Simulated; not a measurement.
# Ca3Al3Pb3, r2SCAN: a self-consistent calculation at fixed positions

Program: an electronic-structure code (development build), plane waves with its own PAW datasets. The cell is a known structure type with other elements put in, then strained and with its atoms displaced. It was generated, and needn't be a real material.

## Input

Lengths are in Å, energies in eV and positions fractional. Keys for the starting density, mixing and convergence are left out.

```yaml
crystal:
  lattice:
    - [2.40884, 4.405358, 0.115203]
    - [-2.396689, 4.398342, 0.140507]
    - [-0.056373, 0.328908, 11.031094]
  atoms:
    - { symbol: Ca, position: [0.938942, 0.03607, 0.325296] }
    - { symbol: Ca, position: [0.99449, 0.063031, 0.666079] }
    - { symbol: Ca, position: [0.966152, 0.00688, 0.990809] }
    - { symbol: Al, position: [0.720217, 0.645736, 0.191499] }
    - { symbol: Al, position: [0.676263, 0.662005, 0.815498] }
    - { symbol: Al, position: [0.324202, 0.355222, 0.49947] }
    - { symbol: Pb, position: [0.366637, 0.330946, 0.132767] }
    - { symbol: Pb, position: [0.370255, 0.284015, 0.835459] }
    - { symbol: Pb, position: [0.637337, 0.660285, 0.507978] }
kpoints:
  mp_grid: { grid: [4, 4, 2], shift: [0.0, 0.5, 0.5] }
magnetization:
  spin_polarized: false
scf:
  occupations: { method: fermi_dirac }
  lower_state_search: "off"
hamiltonian:
  pseudopotentials: { kind: paw }
  xc: r2scan
basis:
  ecutwfc: 500
```

## Result

- Free energy: -42850.0112 eV per cell, -4761.1124 eV per atom (its zero depends on the PAW datasets)
- Energy extrapolated to zero smearing: -42849.9331 eV per cell
- Valence electrons: 81
- k-points at the start of the run: 16
- Spin: not polarised

Electrons near each atom are the smooth valence density's integral over a sphere (radii in Å: Ca 1.40, Al 1.40, Pb 1.40). The spheres may overlap, only waves up to 11 Å⁻¹ are summed, and the values aren't ionic charges.

| Atom | Electrons |
|---|---|
| Ca 1 | 8.44 |
| Ca 2 | 8.49 |
| Ca 3 | 8.48 |
| Al 4 | 1.90 |
| Al 5 | 1.95 |
| Al 6 | 1.91 |
| Pb 7 | 12.19 |
| Pb 8 | 12.21 |
| Pb 9 | 12.18 |

Long-wave Fourier components of the smooth valence density, as its integral over the cell times exp(-iG·r), in electrons:

| h k l | d, Å | Re | Im |
|---|---|---|---|
| 0 0 1 | 11.016 | 2.17 | 2.49 |
| 0 0 2 | 5.508 | 3.29 | -1.86 |
| 1 1 0 | 4.396 | 6.64 | 7.13 |
| 1 0 0 | 4.223 | -0.98 | -1.33 |
| 0 1 0 | 4.211 | 5.73 | -13.6 |
| 1 1 1 | 4.168 | 1.95 | 17.4 |
| 1 1 -1 | 4.003 | -5.14 | 21.9 |
| 0 1 1 | 3.983 | 4.12 | -13.6 |
| 1 0 1 | 3.968 | 1.62 | -14.4 |
| 1 0 -1 | 3.918 | -3.31 | -12.7 |
| 0 1 -1 | 3.885 | -0.56 | -16.4 |
| 0 0 3 | 3.672 | -8.56 | -1.38 |
| 1 1 2 | 3.539 | -1.66 | -9.80 |
| 0 1 2 | 3.407 | -3.63 | 15.7 |

This state isn't known to be the ground state.
